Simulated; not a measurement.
# Cu2W2O8, PBE +U: a self-consistent calculation at fixed positions

Program: an electronic-structure code (development build), plane waves with its own PAW datasets. The cell is strained, with displaced atoms. It was generated, and needn't be a real material.

## Input

Lengths are in Å, energies in eV and positions fractional. Keys for the starting density, mixing and convergence are left out.

```yaml
crystal:
  lattice:
    - [4.745585, 0.022442, 0.034002]
    - [0.575131, 5.864581, 0.008945]
    - [-0.093631, -0.101238, 4.904821]
  atoms:
    - { symbol: Cu, position: [0.500531, 0.660948, 0.250254] }
    - { symbol: Cu, position: [0.503879, 0.337796, 0.75958] }
    - { symbol: W, position: [0.018207, 0.181703, 0.244427] }
    - { symbol: W, position: [0.986585, 0.827569, 0.741133] }
    - { symbol: O, position: [0.245513, 0.357927, 0.41823] }
    - { symbol: O, position: [0.749399, 0.645418, 0.575509] }
    - { symbol: O, position: [0.220931, 0.898592, 0.43536] }
    - { symbol: O, position: [0.786758, 0.116198, 0.572425] }
    - { symbol: O, position: [0.733431, 0.391483, 0.096436] }
    - { symbol: O, position: [0.256507, 0.615667, 0.903093] }
    - { symbol: O, position: [0.775761, 0.903728, 0.055008] }
    - { symbol: O, position: [0.227082, 0.096939, 0.940464] }
kpoints:
  mp_grid: { grid: [4, 3, 4], shift: [0.5, 0.0, 0.5] }
magnetization:
  spin_polarized: true
scf:
  occupations: { method: methfessel_paxton, width: 0.2736 }
hamiltonian:
  pseudopotentials: { kind: paw }
  xc: pbe
  hubbard:
    projectors: all-electron-ortho-atomic
    sites: [{ species: Cu, l: d, u: 2.7, j: 0.97 }]
basis:
  ecutwfc: 420
```

## Result

- Free energy: -38557.8516 eV per cell, -3213.1543 eV per atom (its zero depends on the PAW datasets)
- Energy extrapolated to zero smearing: -38557.8591 eV per cell
- Valence electrons: 114
- k-points at the start of the run: 24
- Spin: collinear
- Total spin moment of the cell: about 0.0 μB

Electrons near each atom are the smooth valence density's integral over a sphere (radii in Å: Cu 1.40, W 1.40, O 0.95). The spheres may overlap, only waves up to 11 Å⁻¹ are summed, and the values aren't ionic charges. The spin moments are the program's own, from other spheres that don't overlap.

| Atom | Electrons | Spin moment, μB |
|---|---|---|
| Cu 1 | 18.65 | 0.63 |
| Cu 2 | 18.62 | -0.63 |
| W 3 | 13.44 | 0.00 |
| W 4 | 13.40 | 0.00 |
| O 5 | 5.75 | -0.04 |
| O 6 | 5.73 | 0.05 |
| O 7 | 5.77 | 0.05 |
| O 8 | 5.75 | -0.05 |
| O 9 | 5.74 | -0.01 |
| O 10 | 5.72 | 0.00 |
| O 11 | 5.72 | -0.01 |
| O 12 | 5.76 | 0.00 |

Long-wave Fourier components of the smooth valence density, as its integral over the cell times exp(-iG·r), in electrons:

| h k l | d, Å | Re | Im |
|---|---|---|---|
| 0 1 0 | 5.861 | -5.91 | -0.51 |
| 0 0 1 | 4.905 | 0.45 | 0.18 |
| 1 0 0 | 4.721 | -9.90 | 0.10 |
| 1 1 0 | 3.875 | 25.6 | -0.92 |
| 0 1 -1 | 3.799 | -8.89 | -2.19 |
| 0 1 1 | 3.726 | 7.48 | -0.30 |
| 1 -1 0 | 3.506 | 28.6 | -0.41 |
| 1 0 -1 | 3.418 | -0.50 | -0.25 |
| 1 0 1 | 3.385 | -3.74 | 0.29 |
| 1 1 -1 | 3.072 | 40.4 | -0.32 |
| 1 1 1 | 3.010 | -36.4 | 2.04 |
| 0 2 0 | 2.930 | -16.9 | 0.18 |
| 1 -1 1 | 2.858 | 32.5 | -1.09 |
| 1 -1 -1 | 2.846 | -33.5 | 0.23 |

This state isn't known to be the ground state.
